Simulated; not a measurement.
# O8Pd2Bi2, r2SCAN: a self-consistent calculation at fixed positions

Program: an electronic-structure code (development build), plane waves with its own PAW datasets. The cell is a known structure type with other elements put in, then strained and with its atoms displaced. It was generated, and needn't be a real material.

## Input

Lengths are in Å, energies in eV and positions fractional. Keys for the starting density, mixing and convergence are left out.

```yaml
crystal:
  lattice:
    - [3.840164, -0.033531, 0.032174]
    - [1.985213, -7.679541, 0.000862]
    - [-0.046379, -0.011298, -5.418744]
  atoms:
    - { symbol: O, position: [0.178907, 0.61726, 0.523565] }
    - { symbol: O, position: [0.823443, 0.382233, 0.022386] }
    - { symbol: O, position: [0.804238, 0.379208, 0.486886] }
    - { symbol: O, position: [0.192079, 0.628896, 0.980756] }
    - { symbol: Pd, position: [0.084465, 0.828557, 0.749879] }
    - { symbol: Pd, position: [0.91839, 0.170673, 0.25078] }
    - { symbol: Bi, position: [0.309133, 0.37935, 0.74295] }
    - { symbol: Bi, position: [0.703778, 0.629563, 0.248866] }
    - { symbol: O, position: [0.576696, 0.817626, 0.757463] }
    - { symbol: O, position: [0.420678, 0.186369, 0.23826] }
    - { symbol: O, position: [0.999951, 0.998087, 0.000138] }
    - { symbol: O, position: [0.000307, 0.996504, 0.496738] }
kpoints:
  mp_grid: { grid: [5, 3, 4], shift: [0.5, 0.0, 0.5] }
magnetization:
  spin_polarized: false
scf:
  occupations: { method: fermi_dirac, width: 0.0512 }
  lower_state_search: "off"
hamiltonian:
  pseudopotentials: { kind: paw }
  xc: r2scan
basis:
  ecutwfc: 500
```

## Result

- Free energy: -43326.4829 eV per cell, -3610.5402 eV per atom (its zero depends on the PAW datasets)
- Energy extrapolated to zero smearing: -43326.4266 eV per cell
- Valence electrons: 114
- k-points at the start of the run: 30
- Spin: not polarised

Electrons near each atom are the smooth valence density's integral over a sphere (radii in Å: O 0.95, Pd 1.40, Bi 1.40). The spheres may overlap, only waves up to 11 Å⁻¹ are summed, and the values aren't ionic charges.

| Atom | Electrons |
|---|---|
| O 1 | 5.70 |
| O 2 | 5.66 |
| O 3 | 5.67 |
| O 4 | 5.69 |
| Pd 5 | 18.21 |
| Pd 6 | 18.07 |
| Bi 7 | 12.62 |
| Bi 8 | 12.58 |
| O 9 | 5.65 |
| O 10 | 5.64 |
| O 11 | 5.67 |
| O 12 | 5.68 |

Long-wave Fourier components of the smooth valence density, as its integral over the cell times exp(-iG·r), in electrons:

| h k l | d, Å | Re | Im |
|---|---|---|---|
| 0 1 0 | 7.662 | -3.32 | 0.88 |
| 0 0 1 | 5.418 | 0.15 | 0.14 |
| 0 1 1 | 4.433 | -20.6 | -0.01 |
| 0 1 -1 | 4.415 | 22.1 | 1.23 |
| 0 2 0 | 3.831 | -10.4 | 0.47 |
| 1 1 0 | 3.740 | 23.0 | 0.54 |
| 1 0 0 | 3.709 | 25.3 | -0.03 |
| 0 2 1 | 3.134 | -41.1 | 0.23 |
| 0 2 -1 | 3.122 | 39.2 | -1.44 |
| 1 1 -1 | 3.100 | 22.8 | -1.74 |
| 1 2 0 | 3.095 | 8.87 | -0.83 |
| 1 0 -1 | 3.086 | -24.8 | 0.68 |
| 1 1 1 | 3.056 | -23.2 | 0.30 |
| 1 -1 0 | 3.044 | 6.75 | -0.53 |

This state isn't known to be the ground state.
